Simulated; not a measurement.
# Pd4Te4, PBE: a self-consistent calculation at fixed positions

Program: an electronic-structure code (development build), plane waves with its own PAW datasets. The cell is a known structure type with other elements put in, at an estimated volume. It was generated, and needn't be a real material.

## Input

Lengths are in Å, energies in eV and positions fractional. Keys for the starting density, mixing and convergence are left out.

```yaml
crystal:
  lattice:
    - [0.0, 3.530735, 0.0]
    - [6.493699, -1.765368, 0.0]
    - [-0.244273, 1.765368, -7.973054]
  atoms:
    - { symbol: Pd, position: [0.65374, 0.12497, 0.81749] }
    - { symbol: Pd, position: [0.34626, 0.87503, 0.18251] }
    - { symbol: Te, position: [0.92917, 0.69017, 0.83183] }
    - { symbol: Te, position: [0.07083, 0.30983, 0.16817] }
    - { symbol: Pd, position: [0.11073, 0.77307, 0.55161] }
    - { symbol: Pd, position: [0.88927, 0.22693, 0.44839] }
    - { symbol: Te, position: [0.30659, 0.42726, 0.81408] }
    - { symbol: Te, position: [0.69341, 0.57274, 0.18592] }
kpoints:
  mp_grid: { grid: [5, 3, 3], shift: [0.0, 0.5, 0.0] }
magnetization:
  spin_polarized: false
scf:
  occupations: { method: fermi_dirac }
  lower_state_search: "off"
hamiltonian:
  pseudopotentials: { kind: paw }
  xc: pbe
basis:
  ecutwfc: 420
```

## Result

- Free energy: -55802.6017 eV per cell, -6975.3252 eV per atom (its zero depends on the PAW datasets)
- Energy extrapolated to zero smearing: -55802.5485 eV per cell
- Valence electrons: 136
- k-points at the start of the run: 23
- Spin: not polarised

Electrons near each atom are the smooth valence density's integral over a sphere (radii in Å: Pd 1.40, Te 1.40). The spheres may overlap, only waves up to 11 Å⁻¹ are summed, and the values aren't ionic charges.

| Atom | Electrons |
|---|---|
| Pd 1 | 17.17 |
| Pd 2 | 17.17 |
| Te 3 | 14.60 |
| Te 4 | 14.60 |
| Pd 5 | 17.22 |
| Pd 6 | 17.22 |
| Te 7 | 14.53 |
| Te 8 | 14.53 |

Long-wave Fourier components of the smooth valence density, as the integral over the cell of the density times exp(-iG·r), in electrons:

| h k l | d, Å | Re | Im |
|---|---|---|---|
| 0 0 1 | 7.973 | 7.64 | 0.00 |
| 0 1 0 | 6.491 | -7.48 | 0.00 |
| 0 1 -1 | 5.111 | -8.70 | 0.00 |
| 0 1 1 | 4.960 | -9.15 | 0.00 |
| 0 0 2 | 3.986 | -23.9 | 0.00 |
| 0 1 -2 | 3.444 | -11.4 | 0.00 |
| 0 1 2 | 3.352 | 26.6 | 0.00 |
| 1 0 0 | 3.337 | 16.3 | 0.00 |
| 1 -1 1 | 3.337 | 16.3 | 0.00 |
| 1 -1 0 | 3.326 | -21.7 | 0.00 |
| 1 0 1 | 3.326 | -21.7 | 0.00 |
| 0 2 0 | 3.245 | -26.1 | 0.00 |
| 0 2 -1 | 3.038 | 2.22 | 0.00 |
| 0 2 1 | 2.974 | 35.3 | 0.00 |

This state isn't known to be the ground state.
